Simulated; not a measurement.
# BaAu2Sb2, PBE: a self-consistent calculation at fixed positions

Program: an electronic-structure code (development build), plane waves with its own PAW datasets. The cell is a crystal's, with a point defect. It was generated, and needn't be a real material.

## Input

Lengths are in Å, energies in eV and positions fractional. Keys for the starting density, mixing and convergence are left out.

```yaml
crystal:
  lattice:
    - [2.396876, 4.213499, 0.041364]
    - [-2.318713, 4.168371, 0.037167]
    - [0.00823, 0.088915, 9.458384]
  atoms:
    - { symbol: Ba, position: [0.021176, 0.973275, 0.499693] }
    - { symbol: Au, position: [0.337069, 0.299295, 0.242723] }
    - { symbol: Au, position: [0.650195, 0.65499, 0.756386] }
    - { symbol: Sb, position: [0.355796, 0.322631, 0.763184] }
    - { symbol: Sb, position: [0.661885, 0.672003, 0.271564] }
kpoints:
  mp_grid: { grid: [4, 5, 2], shift: [0.5, 0.5, 0.0] }
magnetization:
  spin_polarized: false
scf:
  occupations: { method: fermi_dirac }
  lower_state_search: "off"
hamiltonian:
  pseudopotentials: { kind: paw }
  xc: pbe
basis:
  ecutwfc: 420
```

## Result

- Free energy: -45218.6211 eV per cell, -9043.7242 eV per atom (its zero depends on the PAW datasets)
- Energy extrapolated to zero smearing: -45218.5383 eV per cell
- Valence electrons: 78
- k-points at the start of the run: 20
- Spin: not polarised

Electrons near each atom are the smooth valence density's integral over a sphere (radii in Å: Ba 1.40, Au 1.40, Sb 1.40). The spheres may overlap, only waves up to 11 Å⁻¹ are summed, and the values aren't ionic charges.

| Atom | Electrons |
|---|---|
| Ba 1 | 7.36 |
| Au 2 | 17.81 |
| Au 3 | 17.82 |
| Sb 4 | 13.07 |
| Sb 5 | 13.13 |

Long-wave Fourier components of the smooth valence density, as its integral over the cell times exp(-iG·r), in electrons:

| h k l | d, Å | Re | Im |
|---|---|---|---|
| 0 0 1 | 9.457 | -7.86 | 0.06 |
| 0 0 2 | 4.729 | -47.6 | 4.94 |
| 1 1 0 | 4.190 | -19.5 | -2.19 |
| 1 0 0 | 4.143 | -23.4 | -0.62 |
| 0 1 0 | 4.076 | -17.3 | -1.05 |
| 1 1 1 | 3.858 | 0.05 | 6.93 |
| 1 0 1 | 3.809 | -11.2 | -3.26 |
| 1 1 -1 | 3.804 | -10.2 | -3.26 |
| 1 0 -1 | 3.780 | 0.89 | 0.58 |
| 0 1 1 | 3.754 | -11.0 | -6.25 |
| 0 1 -1 | 3.733 | 1.31 | 0.33 |
| 1 1 2 | 3.166 | 26.8 | 0.36 |
| 0 0 3 | 3.152 | -5.17 | -0.56 |
| 1 0 2 | 3.132 | 24.6 | -2.54 |

This state isn't known to be the ground state.
